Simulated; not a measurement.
# Nd2Sn6Cr2, PBE: a self-consistent calculation at fixed positions

Program: an electronic-structure code (development build), plane waves with its own PAW datasets. The cell is a known structure type with other elements put in, at an estimated volume. It was generated, and needn't be a real material.

## Input

Lengths are in Å, energies in eV and positions fractional. Keys for the starting density, mixing and convergence are left out.

```yaml
crystal:
  lattice:
    - [6.6334713, 0.0, 0.0]
    - [-3.31673615, 5.7447572, 0.0]
    - [0.0, 0.0, 6.16246671]
  atoms:
    - { symbol: Nd, position: [0.3333, 0.6667, 0.75], spin: 3.0 }
    - { symbol: Nd, position: [0.6666, 0.3333, 0.25], spin: -3.0 }
    - { symbol: Sn, position: [0.19322, 0.3864, 0.25] }
    - { symbol: Sn, position: [0.80682, 0.19322, 0.75] }
    - { symbol: Sn, position: [0.6136, 0.80682, 0.25] }
    - { symbol: Sn, position: [0.80678, 0.6136, 0.75] }
    - { symbol: Sn, position: [0.19318, 0.80678, 0.25] }
    - { symbol: Sn, position: [0.3864, 0.19318, 0.75] }
    - { symbol: Cr, position: [0.0, 0.0, 0.0], spin: 3.0 }
    - { symbol: Cr, position: [0.0, 0.0, 0.5], spin: -3.0 }
kpoints:
  mp_grid: { grid: [3, 3, 3], shift: [0.0, 0.0, 0.5] }
magnetization:
  spin_polarized: true
scf:
  occupations: { method: fermi_dirac }
hamiltonian:
  pseudopotentials: { kind: paw }
  xc: pbe
basis:
  ecutwfc: 420
```

## Result

- Free energy: -57564.8763 eV per cell, -5756.4876 eV per atom (its zero depends on the PAW datasets)
- Energy extrapolated to zero smearing: -57564.6976 eV per cell
- Valence electrons: 140
- k-points at the start of the run: 14
- Spin: collinear
- Total spin moment of the cell: about 0.0 μB

Electrons near each atom are the smooth valence density's integral over a sphere (radii in Å: Nd 1.40, Sn 1.40, Cr 1.40). The spheres may overlap, only waves up to 11 Å⁻¹ are summed, and the values aren't ionic charges. The spin moments are the program's own, from other spheres that don't overlap.

| Atom | Electrons | Spin moment, μB |
|---|---|---|
| Nd 1 | 11.58 | 3.46 |
| Nd 2 | 11.58 | -3.46 |
| Sn 3 | 12.43 | 0.00 |
| Sn 4 | 12.44 | 0.00 |
| Sn 5 | 12.43 | 0.00 |
| Sn 6 | 12.43 | 0.00 |
| Sn 7 | 12.44 | 0.00 |
| Sn 8 | 12.43 | 0.00 |
| Cr 9 | 13.31 | 2.44 |
| Cr 10 | 13.31 | -2.44 |

Long-wave Fourier components of the smooth valence density, as its integral over the cell times exp(-iG·r), in electrons:

| h k l | d, Å | Re | Im |
|---|---|---|---|
| 0 1 0 | 5.745 | 12.5 | 0.00 |
| 1 -1 0 | 5.745 | 12.4 | 0.00 |
| 1 0 0 | 5.745 | 12.4 | 0.00 |
| 0 1 1 | 4.202 | 9.34 | 0.00 |
| 0 1 -1 | 4.202 | -9.33 | 0.00 |
| 1 -1 1 | 4.202 | 9.34 | -0.01 |
| 1 -1 -1 | 4.202 | -9.33 | 0.00 |
| 1 0 1 | 4.202 | -9.34 | 0.01 |
| 1 0 -1 | 4.202 | 9.34 | 0.00 |
| 1 -2 0 | 3.317 | 21.3 | 0.00 |
| 1 1 0 | 3.317 | 21.3 | 0.00 |
| 2 -1 0 | 3.317 | 21.3 | 0.01 |
| 0 0 2 | 3.081 | -44.4 | -0.03 |
| 0 2 0 | 2.872 | -9.39 | 0.00 |

A later search on this cell and these settings reached a state 1.7 meV per atom lower, so the state above isn't the ground state. An open f shell has many self-consistent states, and a run often ends in a higher one.
